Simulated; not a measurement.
# F2Ba2O2Pd, r2SCAN with spin-orbit coupling: a self-consistent calculation at fixed positions

Program: an electronic-structure code (development build), plane waves with its own PAW datasets. The cell matches entry 7117865 of the Crystallography Open Database, at 1.003 times its volume per atom.

## Input

Lengths are in Å, energies in eV and positions fractional. Keys for the starting density, mixing and convergence are left out.

```yaml
crystal:
  lattice:
    - [0.0, 4.144183, 0.0]
    - [4.144183, 0.0, 0.0]
    - [2.072092, 2.072092, -7.030386]
  atoms:
    - { symbol: F, position: [0.75, 0.25, 0.5] }
    - { symbol: F, position: [0.25, 0.75, 0.5] }
    - { symbol: Ba, position: [0.3652, 0.3652, 0.2696] }
    - { symbol: Ba, position: [0.6348, 0.6348, 0.7304] }
    - { symbol: O, position: [0.5, 0.0, 0.0] }
    - { symbol: O, position: [0.0, 0.5, 0.0] }
    - { symbol: Pd, position: [0.0, 0.0, 0.0] }
kpoints:
  mp_grid: { grid: [5, 5, 3], shift: [0.0, 0.0, 0.0] }
magnetization:
  noncollinear: true
  spin_orbit: true
scf:
  occupations: { method: fermi_dirac }
hamiltonian:
  pseudopotentials: { kind: paw_fr }
  xc: r2scan
basis:
  ecutwfc: 500
```

## Result

- Free energy: -21645.5201 eV per cell, -3092.2172 eV per atom (its zero depends on the PAW datasets)
- Energy extrapolated to zero smearing: -21645.4858 eV per cell
- Valence electrons: 64
- k-points at the start of the run: 24
- Spin: spinor wavefunctions, with every site's spin moment under 0.01 μB

Electrons near each atom are the smooth valence density's integral over a sphere (radii in Å: F 0.96, Ba 1.40, O 0.95, Pd 1.40). The spheres may overlap, only waves up to 11 Å⁻¹ are summed, and the values aren't ionic charges.

| Atom | Electrons |
|---|---|
| F 1 | 6.75 |
| F 2 | 6.75 |
| Ba 3 | 7.40 |
| Ba 4 | 7.40 |
| O 5 | 5.66 |
| O 6 | 5.66 |
| Pd 7 | 17.38 |

Long-wave Fourier components of the smooth valence density, as its integral over the cell times exp(-iG·r), in electrons:

| h k l | d, Å | Re | Im |
|---|---|---|---|
| 0 0 1 | 7.030 | 12.5 | 0.00 |
| 0 1 0 | 3.975 | 6.80 | 0.00 |
| 0 1 1 | 3.975 | 6.80 | 0.00 |
| 1 0 0 | 3.975 | 6.80 | 0.00 |
| 1 0 1 | 3.975 | 6.80 | 0.00 |
| 0 0 2 | 3.515 | 26.1 | 0.00 |
| 0 1 2 | 3.105 | 17.9 | 0.00 |
| 0 1 -1 | 3.105 | 17.9 | 0.00 |
| 1 0 2 | 3.105 | 17.9 | 0.00 |
| 1 0 -1 | 3.105 | 17.9 | 0.00 |
| 1 1 1 | 2.930 | -1.92 | 0.00 |
| 1 -1 0 | 2.930 | -1.92 | 0.00 |
| 1 1 0 | 2.705 | 12.0 | 0.00 |
| 1 1 2 | 2.705 | 12.0 | 0.00 |

This state isn't known to be the ground state.
